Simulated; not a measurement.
# O3ClK, r2SCAN: a self-consistent calculation at fixed positions

Program: an electronic-structure code (development build), plane waves with its own PAW datasets. The cell is strained, with displaced atoms. It was generated, and needn't be a real material.

## Input

Lengths are in Å, energies in eV and positions fractional. Keys for the starting density, mixing and convergence are left out.

```yaml
crystal:
  lattice:
    - [4.303187, -0.14548, -0.093508]
    - [0.215116, 4.038262, 0.044754]
    - [0.25599, 0.35301, 4.202201]
  atoms:
    - { symbol: O, position: [0.653041, 0.627625, 0.133764] }
    - { symbol: O, position: [0.148304, 0.616533, 0.623069] }
    - { symbol: O, position: [0.639671, 0.108302, 0.594303] }
    - { symbol: Cl, position: [0.462199, 0.482361, 0.47205] }
    - { symbol: K, position: [0.977091, 0.993834, 0.996867] }
kpoints:
  mp_grid: { grid: [4, 5, 4], shift: [0.0, 0.0, 0.5] }
magnetization:
  spin_polarized: false
scf:
  occupations: { method: fermi_dirac, width: 0.085 }
  lower_state_search: "off"
hamiltonian:
  pseudopotentials: { kind: paw }
  xc: r2scan
basis:
  ecutwfc: 500
```

## Result

- Free energy: -4323.0959 eV per cell, -864.6192 eV per atom (its zero depends on the PAW datasets)
- Energy extrapolated to zero smearing: -4323.0310 eV per cell
- Valence electrons: 34
- k-points at the start of the run: 40
- Spin: not polarised

Electrons near each atom are the smooth valence density's integral over a sphere (radii in Å: O 0.95, Cl 1.28, K 1.40). The spheres may overlap, only waves up to 11 Å⁻¹ are summed, and the values aren't ionic charges.

| Atom | Electrons |
|---|---|
| O 1 | 5.63 |
| O 2 | 5.70 |
| O 3 | 5.57 |
| Cl 4 | 7.33 |
| K 5 | 8.09 |

Long-wave Fourier components of the smooth valence density, as the integral over the cell of the density times exp(-iG·r), in electrons:

| h k l | d, Å | Re | Im |
|---|---|---|---|
| 1 0 0 | 4.303 | -1.30 | 4.08 |
| 0 0 1 | 4.202 | -2.57 | 2.04 |
| 0 1 0 | 4.024 | -1.42 | 3.65 |
| 1 0 1 | 3.060 | 10.1 | 6.31 |
| 0 1 1 | 3.058 | 7.59 | 5.38 |
| 1 1 0 | 2.963 | 7.37 | 6.20 |
| 1 0 -1 | 2.956 | 3.47 | 0.83 |
| 1 -1 0 | 2.917 | 3.62 | 1.94 |
| 0 1 -1 | 2.775 | 3.32 | 0.29 |
| 1 1 1 | 2.538 | -6.10 | -7.94 |
| 1 -1 -1 | 2.450 | 11.4 | 6.37 |
| 1 -1 1 | 2.345 | 8.32 | -8.72 |
| 1 1 -1 | 2.320 | 8.11 | -8.34 |
| 2 0 0 | 2.152 | 2.09 | -7.81 |

This state isn't known to be the ground state.
